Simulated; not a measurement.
# YGe2Pd2, a composed functional: a self-consistent calculation at fixed positions

Program: an electronic-structure code (development build), plane waves with its own PAW datasets. The cell is a known structure type with other elements put in, then strained and with its atoms displaced. It was generated, and needn't be a real material.

## Input

Lengths are in Å, energies in eV and positions fractional. Keys for the starting density, mixing and convergence are left out.

```yaml
crystal:
  lattice:
    - [0.010781, 4.235702, 0.031596]
    - [4.259722, 0.010781, -0.014949]
    - [2.153846, 2.083941, -5.255926]
  atoms:
    - { symbol: "Y", position: [0.995211, 0.000759, 0.004455] }
    - { symbol: Ge, position: [0.366796, 0.357495, 0.251612] }
    - { symbol: Ge, position: [0.620333, 0.642626, 0.73193] }
    - { symbol: Pd, position: [0.734927, 0.260693, 0.49291] }
    - { symbol: Pd, position: [0.246165, 0.756346, 0.497898] }
kpoints:
  mp_grid: { grid: [3, 3, 2], shift: [0, 0, 0] }
magnetization:
  spin_polarized: false
scf:
  occupations: { method: fermi_dirac }
hamiltonian:
  pseudopotentials: { kind: paw }
  xc:
    exchange: pbe
    correlation: pbe
    exx: { coeff: 0.454, omega: 0.232 }
basis:
  ecutwfc: 420
```

## Result

The hybrid ran on the mesh above. Its free energy and density were then corrected to a 5×5×4 mesh, by adding the change that a PBE run showed between the two meshes.

- Free energy: -26405.8366 eV per cell, -5281.1673 eV per atom (its zero depends on the PAW datasets)
- Valence electrons: 75
- k-points at the start of the run: 10
- Spin: not polarised

Electrons near each atom are the smooth valence density's integral over a sphere (radii in Å: Y 1.40, Ge 1.40, Pd 1.40). The spheres may overlap, only waves up to 11 Å⁻¹ are summed, and the values aren't ionic charges.

| Atom | Electrons |
|---|---|
| Y 1 | 8.58 |
| Ge 2 | 13.16 |
| Ge 3 | 13.17 |
| Pd 4 | 17.59 |
| Pd 5 | 17.60 |

Long-wave Fourier components of the smooth valence density, as its integral over the cell times exp(-iG·r), in electrons:

| h k l | d, Å | Re | Im |
|---|---|---|---|
| 0 0 1 | 5.264 | -24.4 | -1.21 |
| 0 1 1 | 3.958 | -9.71 | -1.06 |
| 1 0 0 | 3.950 | -9.72 | -0.49 |
| 0 1 0 | 3.939 | -7.48 | -0.01 |
| 1 0 1 | 3.909 | -6.61 | -1.22 |
| 1 1 1 | 3.011 | 0.84 | 0.94 |
| 1 -1 0 | 2.996 | 0.99 | -1.69 |
| 1 0 -1 | 2.722 | 18.7 | 0.12 |
| 0 1 2 | 2.718 | 17.8 | 1.07 |
| 0 1 -1 | 2.699 | 19.9 | -0.71 |
| 1 0 2 | 2.683 | 17.0 | 1.73 |
| 0 0 2 | 2.632 | 7.46 | -0.89 |
| 1 -1 -1 | 2.621 | 25.7 | 2.02 |
| 1 1 0 | 2.620 | 22.9 | 0.13 |

This state isn't known to be the ground state.
